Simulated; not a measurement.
# I2In4Sb6, PBE: a self-consistent calculation at fixed positions

Program: an electronic-structure code (development build), plane waves with its own PAW datasets. The cell is a known structure type with other elements put in, then strained and with its atoms displaced. It was generated, and needn't be a real material.

## Input

Lengths are in Å, energies in eV and positions fractional. Keys for the starting density, mixing and convergence are left out.

```yaml
crystal:
  lattice:
    - [4.394595, 5.019044, 0.010535]
    - [4.460617, -5.077097, -0.044087]
    - [1.573712, -0.054607, -8.20208]
  atoms:
    - { symbol: I, position: [0.618636, 0.873332, 0.965978] }
    - { symbol: I, position: [0.875507, 0.621749, 0.480754] }
    - { symbol: In, position: [0.140232, 0.846577, 0.999555] }
    - { symbol: In, position: [0.859078, 0.156468, 0.50336] }
    - { symbol: In, position: [0.632611, 0.357314, 0.912169] }
    - { symbol: In, position: [0.343422, 0.63086, 0.418562] }
    - { symbol: Sb, position: [0.172118, 0.06792, 0.690366] }
    - { symbol: Sb, position: [0.073267, 0.163677, 0.187628] }
    - { symbol: Sb, position: [0.037535, 0.446676, 0.967971] }
    - { symbol: Sb, position: [0.459739, 0.041184, 0.460618] }
    - { symbol: Sb, position: [0.415448, 0.308764, 0.242327] }
    - { symbol: Sb, position: [0.336441, 0.402383, 0.746308] }
kpoints:
  mp_grid: { grid: [3, 3, 3], shift: [0.0, 0.0, 0.5] }
magnetization:
  spin_polarized: false
scf:
  occupations: { method: fermi_dirac }
  lower_state_search: "off"
hamiltonian:
  pseudopotentials: { kind: paw }
  xc: pbe
basis:
  ecutwfc: 420
```

## Result

- Free energy: -76319.9299 eV per cell, -6359.9942 eV per atom (its zero depends on the PAW datasets)
- Energy extrapolated to zero smearing: -76319.8409 eV per cell
- Valence electrons: 176
- k-points at the start of the run: 14
- Spin: not polarised

Electrons near each atom are the smooth valence density's integral over a sphere (radii in Å: I 1.40, In 1.40, Sb 1.40). The spheres may overlap, only waves up to 11 Å⁻¹ are summed, and the values aren't ionic charges.

| Atom | Electrons |
|---|---|
| I 1 | 15.06 |
| I 2 | 15.07 |
| In 3 | 11.50 |
| In 4 | 11.49 |
| In 5 | 11.53 |
| In 6 | 11.45 |
| Sb 7 | 13.40 |
| Sb 8 | 13.44 |
| Sb 9 | 13.39 |
| Sb 10 | 13.43 |
| Sb 11 | 13.47 |
| Sb 12 | 13.43 |

Long-wave Fourier components of the smooth valence density, as its integral over the cell times exp(-iG·r), in electrons:

| h k l | d, Å | Re | Im |
|---|---|---|---|
| 0 0 1 | 8.196 | 0.22 | 1.59 |
| 0 1 0 | 6.621 | 1.19 | -23.7 |
| 1 0 0 | 6.551 | -0.02 | -21.9 |
| 0 1 1 | 5.586 | -6.06 | -2.42 |
| 1 0 1 | 5.500 | 3.81 | 0.12 |
| 1 -1 0 | 5.048 | 8.91 | -3.09 |
| 1 0 -1 | 4.804 | 4.09 | -1.13 |
| 0 1 -1 | 4.803 | -1.88 | 3.04 |
| 1 1 0 | 4.345 | -10.9 | -0.01 |
| 1 -1 -1 | 4.319 | -1.44 | 4.55 |
| 1 -1 1 | 4.277 | 4.58 | 7.95 |
| 1 1 1 | 4.186 | 0.84 | 0.20 |
| 0 0 2 | 4.098 | 33.6 | 17.0 |
| 0 1 2 | 3.752 | -8.16 | 18.1 |

This state isn't known to be the ground state.
